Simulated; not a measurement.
# Pr4As4Se4Ge, PBE: a self-consistent calculation at fixed positions

Program: an electronic-structure code (development build), plane waves with its own PAW datasets. The cell is a crystal's, with a point defect. It was generated, and needn't be a real material.

## Input

Lengths are in Å, energies in eV and positions fractional. Keys for the starting density, mixing and convergence are left out.

```yaml
crystal:
  lattice:
    - [7.623524, 0.100676, -0.187495]
    - [0.053673, 4.199122, 0.007387]
    - [-0.245941, 0.018176, 9.760197]
  atoms:
    - { symbol: Pr, position: [0.240098, 0.26675, 0.340013] }
    - { symbol: Pr, position: [0.276681, 0.723317, 0.838553] }
    - { symbol: Pr, position: [0.710398, 0.239807, 0.156368] }
    - { symbol: Pr, position: [0.787512, 0.78224, 0.660451] }
    - { symbol: As, position: [0.074541, 0.241685, 0.027916] }
    - { symbol: As, position: [0.410934, 0.746401, 0.541224] }
    - { symbol: As, position: [0.609603, 0.246443, 0.449428] }
    - { symbol: As, position: [0.891191, 0.727236, 0.952789] }
    - { symbol: Se, position: [0.081714, 0.252965, 0.63456] }
    - { symbol: Se, position: [0.407263, 0.751929, 0.15345] }
    - { symbol: Se, position: [0.583456, 0.26893, 0.861605] }
    - { symbol: Se, position: [0.890134, 0.764581, 0.359675] }
    - { symbol: Ge, position: [0.151371, 0.723168, 0.104752] }
kpoints:
  mp_grid: { grid: [3, 4, 2], shift: [0.5, 0.5, 0.0] }
magnetization:
  spin_polarized: false
scf:
  occupations: { method: fermi_dirac }
  lower_state_search: "off"
hamiltonian:
  pseudopotentials: { kind: paw }
  xc: pbe
basis:
  ecutwfc: 420
```

## Result

- Free energy: -73343.0529 eV per cell, -5641.7733 eV per atom (its zero depends on the PAW datasets)
- Energy extrapolated to zero smearing: -73342.1649 eV per cell
- Valence electrons: 190
- k-points at the start of the run: 12
- Spin: not polarised

Electrons near each atom are the smooth valence density's integral over a sphere (radii in Å: Pr 1.40, As 1.40, Se 1.40, Ge 1.40). The spheres may overlap, only waves up to 11 Å⁻¹ are summed, and the values aren't ionic charges.

| Atom | Electrons |
|---|---|
| Pr 1 | 10.43 |
| Pr 2 | 10.42 |
| Pr 3 | 10.39 |
| Pr 4 | 10.37 |
| As 5 | 14.44 |
| As 6 | 13.95 |
| As 7 | 13.96 |
| As 8 | 14.20 |
| Se 9 | 15.00 |
| Se 10 | 15.53 |
| Se 11 | 15.01 |
| Se 12 | 14.96 |
| Ge 13 | 14.10 |

Long-wave Fourier components of the smooth valence density, as its integral over the cell times exp(-iG·r), in electrons:

| h k l | d, Å | Re | Im |
|---|---|---|---|
| 0 0 1 | 9.751 | 9.74 | -8.28 |
| 1 0 0 | 7.614 | 6.09 | -5.63 |
| 1 0 -1 | 6.152 | 19.3 | -7.88 |
| 1 0 1 | 5.861 | 8.94 | -7.66 |
| 0 0 2 | 4.876 | 20.0 | -7.12 |
| 1 0 -2 | 4.202 | 27.2 | 8.98 |
| 0 1 0 | 4.198 | -3.51 | 10.8 |
| 1 0 2 | 4.016 | -15.9 | -7.54 |
| 0 1 1 | 3.862 | 3.73 | 5.80 |
| 0 1 -1 | 3.849 | -13.1 | 8.67 |
| 2 0 0 | 3.807 | 5.37 | -5.72 |
| 1 1 0 | 3.718 | 9.13 | 9.16 |
| 1 -1 0 | 3.636 | -8.16 | -0.48 |
| 2 0 -1 | 3.608 | -8.83 | -14.7 |

This state isn't known to be the ground state.
